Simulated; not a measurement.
# RbF8AuSe2, LDA: a self-consistent calculation at fixed positions

Program: an electronic-structure code (development build), plane waves with its own PAW datasets. The cell is a known structure type with other elements put in, at an estimated volume. It was generated, and needn't be a real material.

## Input

Lengths are in Å, energies in eV and positions fractional. Keys for the starting density, mixing and convergence are left out.

```yaml
crystal:
  lattice:
    - [0.0, 5.507618, 0.0]
    - [5.683383, -2.753809, 0.0]
    - [3.469956, 0.0, -6.974887]
  atoms:
    - { symbol: Rb, position: [0.5, 0.0, 0.5] }
    - { symbol: F, position: [0.6757, 0.3514, 0.074] }
    - { symbol: F, position: [0.3243, 0.6486, 0.926] }
    - { symbol: Au, position: [0.0, 0.0, 0.0] }
    - { symbol: F, position: [0.3695, 0.2332, 0.7903] }
    - { symbol: F, position: [0.1363, 0.7668, 0.2097] }
    - { symbol: F, position: [0.6305, 0.7668, 0.2097] }
    - { symbol: F, position: [0.8637, 0.2332, 0.7903] }
    - { symbol: Se, position: [0.6995, 0.399, 0.8421] }
    - { symbol: Se, position: [0.3005, 0.601, 0.1579] }
    - { symbol: F, position: [0.8538, 0.7076, 0.67] }
    - { symbol: F, position: [0.1462, 0.2924, 0.33] }
kpoints:
  mp_grid: { grid: [4, 4, 3], shift: [0.0, 0.0, 0.0] }
magnetization:
  spin_polarized: false
scf:
  occupations: { method: gaussian, width: 0.0173 }
  lower_state_search: "off"
hamiltonian:
  pseudopotentials: { kind: paw }
  xc: lda
basis:
  ecutwfc: 420
```

## Result

- Free energy: -33138.4222 eV per cell, -2761.5352 eV per atom (its zero depends on the PAW datasets)
- Energy extrapolated to zero smearing: -33138.4212 eV per cell
- Valence electrons: 116
- k-points at the start of the run: 17
- Spin: not polarised

Electrons near each atom are the smooth valence density's integral over a sphere (radii in Å: Rb 1.40, F 0.96, Au 1.40, Se 1.40). The spheres may overlap, only waves up to 11 Å⁻¹ are summed, and the values aren't ionic charges.

| Atom | Electrons |
|---|---|
| Rb 1 | 7.42 |
| F 2 | 6.77 |
| F 3 | 6.77 |
| Au 4 | 17.98 |
| F 5 | 6.75 |
| F 6 | 6.75 |
| F 7 | 6.75 |
| F 8 | 6.75 |
| Se 9 | 17.14 |
| Se 10 | 17.14 |
| F 11 | 6.79 |
| F 12 | 6.79 |

Long-wave Fourier components of the smooth valence density, as its integral over the cell times exp(-iG·r), in electrons:

| h k l | d, Å | Re | Im |
|---|---|---|---|
| 0 0 1 | 6.975 | 37.9 | 0.00 |
| 0 1 1 | 5.417 | 15.7 | 0.00 |
| 0 1 0 | 5.088 | -7.53 | 0.00 |
| 1 0 0 | 4.844 | 2.79 | 0.00 |
| 1 -1 0 | 4.844 | 2.79 | 0.00 |
| 1 0 1 | 4.444 | -16.4 | 0.00 |
| 1 -1 -1 | 4.444 | -16.4 | 0.00 |
| 0 1 2 | 3.762 | 48.4 | 0.00 |
| 1 0 -1 | 3.634 | 28.8 | 0.00 |
| 1 -1 1 | 3.634 | 28.8 | 0.00 |
| 0 0 2 | 3.487 | -10.8 | 0.00 |
| 0 1 -1 | 3.445 | -25.8 | 0.00 |
| 1 0 2 | 3.166 | 0.51 | 0.00 |
| 1 -1 -2 | 3.166 | 0.51 | 0.00 |

This state isn't known to be the ground state.
